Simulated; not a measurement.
# Li2Mn4O8, PBE: a self-consistent calculation at fixed positions

Program: an electronic-structure code (development build), plane waves with its own PAW datasets. The cell matches entry 1514029 of the Crystallography Open Database, at 0.989 times its volume per atom.

## Input

Lengths are in Å, energies in eV and positions fractional. Keys for the starting density, mixing and convergence are left out.

```yaml
crystal:
  lattice:
    - [0.0, 4.10857402, 4.10857402]
    - [4.10857402, 0.0, 4.10857402]
    - [4.10857402, 4.10857402, 0.0]
  atoms:
    - { symbol: Li, position: [0.125, 0.125, 0.125] }
    - { symbol: Li, position: [0.875, 0.875, 0.875] }
    - { symbol: Mn, position: [0.5, 0.5, 0.5] }
    - { symbol: Mn, position: [0.0, 0.5, 0.5] }
    - { symbol: Mn, position: [0.5, 0.5, 0.0] }
    - { symbol: Mn, position: [0.5, 0.0, 0.5] }
    - { symbol: O, position: [0.26122, 0.26122, 0.26122] }
    - { symbol: O, position: [0.28366, 0.73878, 0.73878] }
    - { symbol: O, position: [0.26122, 0.26122, 0.71634] }
    - { symbol: O, position: [0.73878, 0.28366, 0.73878] }
    - { symbol: O, position: [0.71634, 0.26122, 0.26122] }
    - { symbol: O, position: [0.73878, 0.73878, 0.73878] }
    - { symbol: O, position: [0.26122, 0.71634, 0.26122] }
    - { symbol: O, position: [0.73878, 0.73878, 0.28366] }
kpoints:
  mp_grid: { grid: [4, 4, 4], shift: [0.0, 0.0, 0.0] }
magnetization:
  spin_polarized: true
scf:
  occupations: { method: fermi_dirac }
hamiltonian:
  pseudopotentials: { kind: paw }
  xc: pbe
basis:
  ecutwfc: 420
```

## Result

- Free energy: -20550.4982 eV per cell, -1467.8927 eV per atom (its zero depends on the PAW datasets)
- Energy extrapolated to zero smearing: -20550.4153 eV per cell
- Valence electrons: 114
- k-points at the start of the run: 8
- Spin: collinear
- Total spin moment of the cell: about 10.1 μB

Electrons near each atom are the smooth valence density's integral over a sphere (radii in Å: Li 1.40, Mn 1.40, O 0.95). The spheres may overlap, only waves up to 11 Å⁻¹ are summed, and the values aren't ionic charges. The spin moments are the program's own, from other spheres that don't overlap.

| Atom | Electrons | Spin moment, μB |
|---|---|---|
| Li 1 | 3.70 | 0.01 |
| Li 2 | 3.70 | 0.01 |
| Mn 3 | 15.38 | 2.16 |
| Mn 4 | 15.38 | 2.16 |
| Mn 5 | 15.38 | 2.16 |
| Mn 6 | 15.38 | 2.16 |
| O 7 | 5.69 | 0.02 |
| O 8 | 5.69 | 0.02 |
| O 9 | 5.69 | 0.02 |
| O 10 | 5.69 | 0.02 |
| O 11 | 5.69 | 0.02 |
| O 12 | 5.69 | 0.02 |
| O 13 | 5.69 | 0.02 |
| O 14 | 5.69 | 0.02 |

Long-wave Fourier components of the smooth valence density, as its integral over the cell times exp(-iG·r), in electrons:

| h k l | d, Å | Re | Im |
|---|---|---|---|
| 0 0 1 | 4.744 | -26.3 | 0.00 |
| 0 1 0 | 4.744 | -26.3 | 0.00 |
| 1 0 0 | 4.744 | -26.3 | 0.00 |
| 1 1 1 | 4.744 | 26.3 | 0.00 |
| 0 1 -1 | 2.905 | 4.38 | 0.00 |
| 1 0 -1 | 2.905 | 4.38 | 0.00 |
| 1 1 2 | 2.905 | -4.38 | 0.00 |
| 1 -1 0 | 2.905 | 4.38 | 0.00 |
| 1 2 1 | 2.905 | -4.38 | 0.00 |
| 2 1 1 | 2.905 | -4.38 | 0.00 |
| 0 1 2 | 2.478 | -19.4 | 0.00 |
| 0 2 1 | 2.478 | -19.4 | 0.00 |
| 1 0 2 | 2.478 | -19.4 | 0.00 |
| 1 1 -1 | 2.478 | 19.4 | 0.00 |

This state isn't known to be the ground state.
